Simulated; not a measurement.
# Cs2Se6Zr2Cu2, r2SCAN: a self-consistent calculation at fixed positions

Program: an electronic-structure code (development build), plane waves with its own PAW datasets. The cell is a crystal's, with a point defect. It was generated, and needn't be a real material.

## Input

Lengths are in Å, energies in eV and positions fractional. Keys for the starting density, mixing and convergence are left out.

```yaml
crystal:
  lattice:
    - [3.968585, -0.017763, -0.079212]
    - [2.020339, -8.102165, 0.121768]
    - [0.207316, 0.208123, -10.185049]
  atoms:
    - { symbol: Cs, position: [0.713946, 0.51702, 0.756511] }
    - { symbol: Cs, position: [0.285929, 0.4641, 0.248915] }
    - { symbol: Se, position: [0.971557, 0.027627, 0.996637] }
    - { symbol: Zr, position: [0.988731, 0.01266, 0.522872] }
    - { symbol: Cu, position: [0.424254, 0.031896, 0.759536] }
    - { symbol: Cu, position: [0.550445, 0.923815, 0.245897] }
    - { symbol: Se, position: [0.436972, 0.233488, 0.969564] }
    - { symbol: Se, position: [0.648271, 0.764696, 0.426467] }
    - { symbol: Zr, position: [0.657838, 0.768355, 0.011096] }
    - { symbol: Se, position: [0.403543, 0.240434, 0.539309] }
    - { symbol: Se, position: [0.091339, 0.862905, 0.766356] }
    - { symbol: Se, position: [0.929417, 0.126767, 0.237745] }
kpoints:
  mp_grid: { grid: [5, 3, 2], shift: [0.5, 0.5, 0.0] }
magnetization:
  spin_polarized: false
scf:
  occupations: { method: fermi_dirac }
  lower_state_search: "off"
hamiltonian:
  pseudopotentials: { kind: paw }
  xc: r2scan
basis:
  ecutwfc: 500
```

## Result

- Free energy: -65897.4423 eV per cell, -5491.4535 eV per atom (its zero depends on the PAW datasets)
- Energy extrapolated to zero smearing: -65897.3145 eV per cell
- Valence electrons: 176
- k-points at the start of the run: 16
- Spin: not polarised

Electrons near each atom are the smooth valence density's integral over a sphere (radii in Å: Cs 1.40, Se 1.40, Zr 1.40, Cu 1.40). The spheres may overlap, only waves up to 11 Å⁻¹ are summed, and the values aren't ionic charges.

| Atom | Electrons |
|---|---|
| Cs 1 | 6.71 |
| Cs 2 | 6.72 |
| Se 3 | 15.08 |
| Zr 4 | 9.74 |
| Cu 5 | 18.58 |
| Cu 6 | 18.58 |
| Se 7 | 15.04 |
| Se 8 | 15.06 |
| Zr 9 | 9.87 |
| Se 10 | 15.08 |
| Se 11 | 15.27 |
| Se 12 | 15.07 |

Long-wave Fourier components of the smooth valence density, as its integral over the cell times exp(-iG·r), in electrons:

| h k l | d, Å | Re | Im |
|---|---|---|---|
| 0 0 1 | 10.173 | 6.58 | 0.80 |
| 0 1 0 | 8.088 | 70.0 | -3.43 |
| 0 1 -1 | 6.460 | 6.20 | -6.99 |
| 0 1 1 | 6.209 | 9.81 | -2.58 |
| 0 0 2 | 5.086 | -8.48 | 8.70 |
| 0 1 -2 | 4.387 | -0.49 | -15.1 |
| 0 1 2 | 4.229 | -27.6 | -14.5 |
| 0 2 0 | 4.044 | 4.72 | 2.57 |
| 1 1 0 | 3.861 | -18.3 | 3.54 |
| 1 0 0 | 3.843 | -23.5 | 3.12 |
| 0 2 -1 | 3.812 | 9.61 | -10.1 |
| 0 2 1 | 3.707 | 9.18 | 2.16 |
| 1 0 1 | 3.655 | 29.9 | 0.72 |
| 1 1 1 | 3.646 | 5.39 | 8.11 |

This state isn't known to be the ground state.
